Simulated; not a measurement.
# NdNa2Si2, PBE: a self-consistent calculation at fixed positions

Program: an electronic-structure code (development build), plane waves with its own PAW datasets. The cell is a known structure type with other elements put in, then strained and with its atoms displaced. It was generated, and needn't be a real material.

## Input

Lengths are in Å, energies in eV and positions fractional. Keys for the starting density, mixing and convergence are left out.

```yaml
crystal:
  lattice:
    - [-0.034963, 4.183081, -0.033571]
    - [4.250009, -0.034963, 0.009173]
    - [2.095497, 2.118072, -5.644883]
  atoms:
    - { symbol: Nd, position: [0.984432, 0.952373, 0.99725] }
    - { symbol: Na, position: [0.754795, 0.230573, 0.485767] }
    - { symbol: Na, position: [0.251397, 0.732832, 0.487339] }
    - { symbol: Si, position: [0.392956, 0.416631, 0.244943] }
    - { symbol: Si, position: [0.605814, 0.627211, 0.749134] }
kpoints:
  mp_grid: { grid: [5, 5, 3], shift: [0.5, 0.0, 0.5] }
magnetization:
  spin_polarized: false
scf:
  occupations: { method: fermi_dirac }
  lower_state_search: "off"
hamiltonian:
  pseudopotentials: { kind: paw }
  xc: pbe
basis:
  ecutwfc: 420
```

## Result

- Free energy: -11571.8040 eV per cell, -2314.3608 eV per atom (its zero depends on the PAW datasets)
- Energy extrapolated to zero smearing: -11571.5041 eV per cell
- Valence electrons: 40
- k-points at the start of the run: 38
- Spin: not polarised

Electrons near each atom are the smooth valence density's integral over a sphere (radii in Å: Nd 1.40, Na 1.40, Si 1.40). The spheres may overlap, only waves up to 11 Å⁻¹ are summed, and the values aren't ionic charges.

| Atom | Electrons |
|---|---|
| Nd 1 | 11.48 |
| Na 2 | 8.79 |
| Na 3 | 8.82 |
| Si 4 | 3.28 |
| Si 5 | 3.21 |

Long-wave Fourier components of the smooth valence density, as its integral over the cell times exp(-iG·r), in electrons:

| h k l | d, Å | Re | Im |
|---|---|---|---|
| 0 0 1 | 5.632 | -5.04 | -1.17 |
| 0 1 0 | 3.981 | 5.23 | 3.08 |
| 0 1 1 | 3.971 | 5.58 | 3.06 |
| 1 0 1 | 3.941 | 5.99 | 0.95 |
| 1 0 0 | 3.901 | 5.59 | 0.83 |
| 1 -1 0 | 3.006 | -4.78 | 0.79 |
| 1 1 1 | 2.957 | -5.35 | -0.06 |
| 0 1 -1 | 2.820 | 6.89 | 1.50 |
| 1 0 2 | 2.816 | 7.48 | 0.88 |
| 0 0 2 | 2.816 | 16.9 | 2.30 |
| 0 1 2 | 2.808 | 7.37 | 1.87 |
| 1 0 -1 | 2.772 | 6.75 | 0.47 |
| 1 -1 1 | 2.668 | 18.1 | -1.64 |
| 1 -1 -1 | 2.636 | 17.6 | -3.86 |

This state isn't known to be the ground state.
